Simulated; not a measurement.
# FeKS2O8, a composed functional: a self-consistent calculation at fixed positions

Program: an electronic-structure code (development build), plane waves with its own PAW datasets. The cell matches entry 9000254 of the Crystallography Open Database, at 0.976 times its volume per atom.

## Input

Lengths are in Å, energies in eV and positions fractional. Keys for the starting density, mixing and convergence are left out.

```yaml
crystal:
  lattice:
    - [4.043161, 2.555742, 0.0]
    - [4.043161, -2.555742, 0.0]
    - [0.667409, 0.0, -7.78498]
  atoms:
    - { symbol: Fe, position: [0.0, 0.0, 0.0] }
    - { symbol: K, position: [0.0, 0.0, 0.5] }
    - { symbol: S, position: [0.3701, 0.3701, 0.798] }
    - { symbol: S, position: [0.6299, 0.6299, 0.202] }
    - { symbol: O, position: [0.2371, 0.2371, 0.9374] }
    - { symbol: O, position: [0.7629, 0.7629, 0.0626] }
    - { symbol: O, position: [0.3128, 0.3128, 0.6298] }
    - { symbol: O, position: [0.6872, 0.6872, 0.3702] }
    - { symbol: O, position: [0.7066, 0.2416, 0.8193] }
    - { symbol: O, position: [0.7584, 0.2934, 0.1807] }
    - { symbol: O, position: [0.2934, 0.7584, 0.1807] }
    - { symbol: O, position: [0.2416, 0.7066, 0.8193] }
kpoints:
  mp_grid: { grid: [4, 4, 3], shift: [0.0, 0.0, 0.0] }
magnetization:
  spin_polarized: false
scf:
  occupations: { method: fermi_dirac }
  lower_state_search: "off"
hamiltonian:
  pseudopotentials: { kind: paw }
  xc: { exchange: r2scan, correlation: pbesol }
basis:
  ecutwfc: 500
```

## Result

- Free energy: -12409.7801 eV per cell, -1034.1483 eV per atom (its zero depends on the PAW datasets)
- Energy extrapolated to zero smearing: -12409.6862 eV per cell
- Valence electrons: 85
- k-points at the start of the run: 17
- Spin: not polarised

Electrons near each atom are the smooth valence density's integral over a sphere (radii in Å: Fe 1.40, K 1.40, S 1.32, O 0.95). The spheres may overlap, only waves up to 11 Å⁻¹ are summed, and the values aren't ionic charges.

| Atom | Electrons |
|---|---|
| Fe 1 | 16.09 |
| K 2 | 7.82 |
| S 3 | 10.50 |
| S 4 | 10.50 |
| O 5 | 6.04 |
| O 6 | 6.04 |
| O 7 | 6.02 |
| O 8 | 6.02 |
| O 9 | 6.02 |
| O 10 | 6.02 |
| O 11 | 6.02 |
| O 12 | 6.02 |

Long-wave Fourier components of the smooth valence density, as its integral over the cell times exp(-iG·r), in electrons:

| h k l | d, Å | Re | Im |
|---|---|---|---|
| 0 0 1 | 7.785 | 22.4 | 0.00 |
| 0 1 0 | 4.316 | 9.26 | 0.00 |
| 1 0 0 | 4.316 | 9.26 | 0.00 |
| 1 1 0 | 4.028 | 20.6 | 0.00 |
| 0 0 2 | 3.893 | 6.98 | 0.00 |
| 0 1 1 | 3.850 | 23.1 | 0.00 |
| 1 0 1 | 3.850 | 23.1 | 0.00 |
| 1 1 1 | 3.709 | -6.03 | 0.00 |
| 0 1 -1 | 3.704 | -7.37 | 0.00 |
| 1 0 -1 | 3.704 | -7.37 | 0.00 |
| 1 1 -1 | 3.459 | 25.0 | 0.00 |
| 0 1 2 | 2.959 | 20.4 | 0.00 |
| 1 0 2 | 2.959 | 20.4 | 0.00 |
| 1 1 2 | 2.927 | 0.25 | 0.00 |

This state isn't known to be the ground state.
